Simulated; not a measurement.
# Hf4Hg8, LDA: a self-consistent calculation at fixed positions

Program: an electronic-structure code (development build), plane waves with its own PAW datasets. The cell is a known structure type with other elements put in, then strained and with its atoms displaced. It was generated, and needn't be a real material.

## Input

Lengths are in Å, energies in eV and positions fractional. Keys for the starting density, mixing and convergence are left out.

```yaml
crystal:
  lattice:
    - [5.753983, -0.002447, -0.069606]
    - [-2.879111, 4.786746, 0.044878]
    - [-0.115676, 0.019334, 9.63632]
  atoms:
    - { symbol: Hf, position: [0.329845, 0.665917, 0.561985] }
    - { symbol: Hf, position: [0.662735, 0.333457, 0.075367] }
    - { symbol: Hf, position: [0.315653, 0.644708, 0.931582] }
    - { symbol: Hf, position: [0.648966, 0.332195, 0.432999] }
    - { symbol: Hg, position: [0.01648, 0.022185, 0.507009] }
    - { symbol: Hg, position: [0.991196, 0.969732, 0.00222] }
    - { symbol: Hg, position: [0.175957, 0.341505, 0.252615] }
    - { symbol: Hg, position: [0.826577, 0.179689, 0.747042] }
    - { symbol: Hg, position: [0.672054, 0.840326, 0.248697] }
    - { symbol: Hg, position: [0.814809, 0.652896, 0.765375] }
    - { symbol: Hg, position: [0.181486, 0.829614, 0.250519] }
    - { symbol: Hg, position: [0.360448, 0.187727, 0.744462] }
kpoints:
  mp_grid: { grid: [4, 4, 2], shift: [0.0, 0.5, 0.0] }
magnetization:
  spin_polarized: false
scf:
  occupations: { method: fermi_dirac }
  lower_state_search: "off"
hamiltonian:
  pseudopotentials: { kind: paw }
  xc: lda
basis:
  ecutwfc: 420
```

## Result

- Free energy: -170084.3364 eV per cell, -14173.6947 eV per atom (its zero depends on the PAW datasets)
- Energy extrapolated to zero smearing: -170084.1279 eV per cell
- Valence electrons: 264
- k-points at the start of the run: 16
- Spin: not polarised

Electrons near each atom are the smooth valence density's integral over a sphere (radii in Å: Hf 1.40, Hg 1.40). The spheres may overlap, only waves up to 11 Å⁻¹ are summed, and the values aren't ionic charges.

| Atom | Electrons |
|---|---|
| Hf 1 | 23.68 |
| Hf 2 | 23.68 |
| Hf 3 | 23.66 |
| Hf 4 | 23.69 |
| Hg 5 | 18.69 |
| Hg 6 | 18.70 |
| Hg 7 | 18.75 |
| Hg 8 | 18.74 |
| Hg 9 | 18.73 |
| Hg 10 | 18.79 |
| Hg 11 | 18.74 |
| Hg 12 | 18.78 |

Long-wave Fourier components of the smooth valence density, as its integral over the cell times exp(-iG·r), in electrons:

| h k l | d, Å | Re | Im |
|---|---|---|---|
| 0 0 1 | 9.634 | -0.35 | -1.22 |
| 1 -1 0 | 4.932 | 5.00 | -2.96 |
| 1 0 0 | 4.929 | -0.47 | -1.82 |
| 0 0 2 | 4.817 | -8.60 | -0.35 |
| 0 1 0 | 4.785 | -1.85 | -3.08 |
| 1 -1 -1 | 4.431 | 1.73 | -2.66 |
| 1 0 -1 | 4.421 | 4.72 | 4.12 |
| 1 0 1 | 4.355 | 3.39 | 4.94 |
| 1 -1 1 | 4.350 | -1.06 | -2.53 |
| 0 1 1 | 4.293 | -2.49 | 2.62 |
| 0 1 -1 | 4.279 | -3.43 | 9.75 |
| 1 -1 -2 | 3.486 | -6.15 | -1.68 |
| 1 0 -2 | 3.477 | -6.36 | -6.08 |
| 1 0 2 | 3.414 | -4.21 | -5.10 |

This state isn't known to be the ground state.
